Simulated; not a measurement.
# Rh8, a composed functional: a self-consistent calculation at fixed positions

Program: an electronic-structure code (development build), plane waves with its own PAW datasets. The cell is strained, with displaced atoms. It was generated, and needn't be a real material.

## Input

Lengths are in Å, energies in eV and positions fractional. Keys for the starting density, mixing and convergence are left out.

```yaml
crystal:
  lattice:
    - [-1.904026, 3.770238, 1.897672]
    - [3.884265, 0.027285, 3.816986]
    - [3.847028, 3.757465, 0.064522]
  atoms:
    - { symbol: Rh, position: [0.042123, 0.013771, 0.989711] }
    - { symbol: Rh, position: [0.998314, 0.970244, 0.533516] }
    - { symbol: Rh, position: [0.00761, 0.529689, 0.996296] }
    - { symbol: Rh, position: [0.022147, 0.484414, 0.487066] }
    - { symbol: Rh, position: [0.474622, 0.726176, 0.992573] }
    - { symbol: Rh, position: [0.482216, 0.719611, 0.464033] }
    - { symbol: Rh, position: [0.475442, 0.252585, 0.017445] }
    - { symbol: Rh, position: [0.530348, 0.250765, 0.473584] }
kpoints:
  mp_grid: { grid: [3, 2, 3], shift: [0, 0, 0] }
magnetization:
  spin_polarized: false
scf:
  occupations: { method: gaussian, width: 0.0874 }
hamiltonian:
  pseudopotentials: { kind: paw }
  xc:
    exchange: hjs_pbesol
    correlation: pbesol
    exx: { coeff: 0.308, omega: 0.17 }
basis:
  ecutwfc: 420
```

## Result

The hybrid ran on the mesh above. Its free energy and density were then corrected to a 4×4×4 mesh, by adding the change that a PBEsol run showed between the two meshes.

- Free energy: -50899.0575 eV per cell, -6362.3822 eV per atom (its zero depends on the PAW datasets)
- Valence electrons: 136
- k-points at the start of the run: 10
- Spin: not polarised

Electrons near each atom are the smooth valence density's integral over a sphere (radii in Å: Rh 1.40). The spheres may overlap, only waves up to 11 Å⁻¹ are summed, and the values aren't ionic charges.

| Atom | Electrons |
|---|---|
| Rh 1 | 16.48 |
| Rh 2 | 16.50 |
| Rh 3 | 16.67 |
| Rh 4 | 16.58 |
| Rh 5 | 16.68 |
| Rh 6 | 16.51 |
| Rh 7 | 16.50 |
| Rh 8 | 16.55 |

Long-wave Fourier components of the smooth valence density, as its integral over the cell times exp(-iG·r), in electrons:

| h k l | d, Å | Re | Im |
|---|---|---|---|
| 0 1 1 | 4.652 | -1.07 | 5.57 |
| 0 1 0 | 4.568 | -4.89 | 2.16 |
| 1 0 0 | 4.372 | 0.05 | -9.07 |
| 0 0 1 | 4.331 | 0.72 | -3.18 |
| 1 0 1 | 3.757 | -0.42 | 1.14 |
| 1 1 1 | 3.495 | -2.78 | -1.11 |
| 1 -1 0 | 3.489 | 0.77 | -2.72 |
| 1 -1 -1 | 2.947 | 3.02 | -7.18 |
| 1 1 0 | 2.907 | 6.37 | 1.99 |
| 0 2 1 | 2.722 | -1.33 | -3.49 |
| 1 0 -1 | 2.669 | -0.35 | -11.8 |
| 0 1 2 | 2.573 | -6.78 | -4.20 |
| 1 1 2 | 2.565 | 9.16 | -0.32 |
| 1 -1 1 | 2.534 | 2.16 | -0.36 |

This state isn't known to be the ground state.
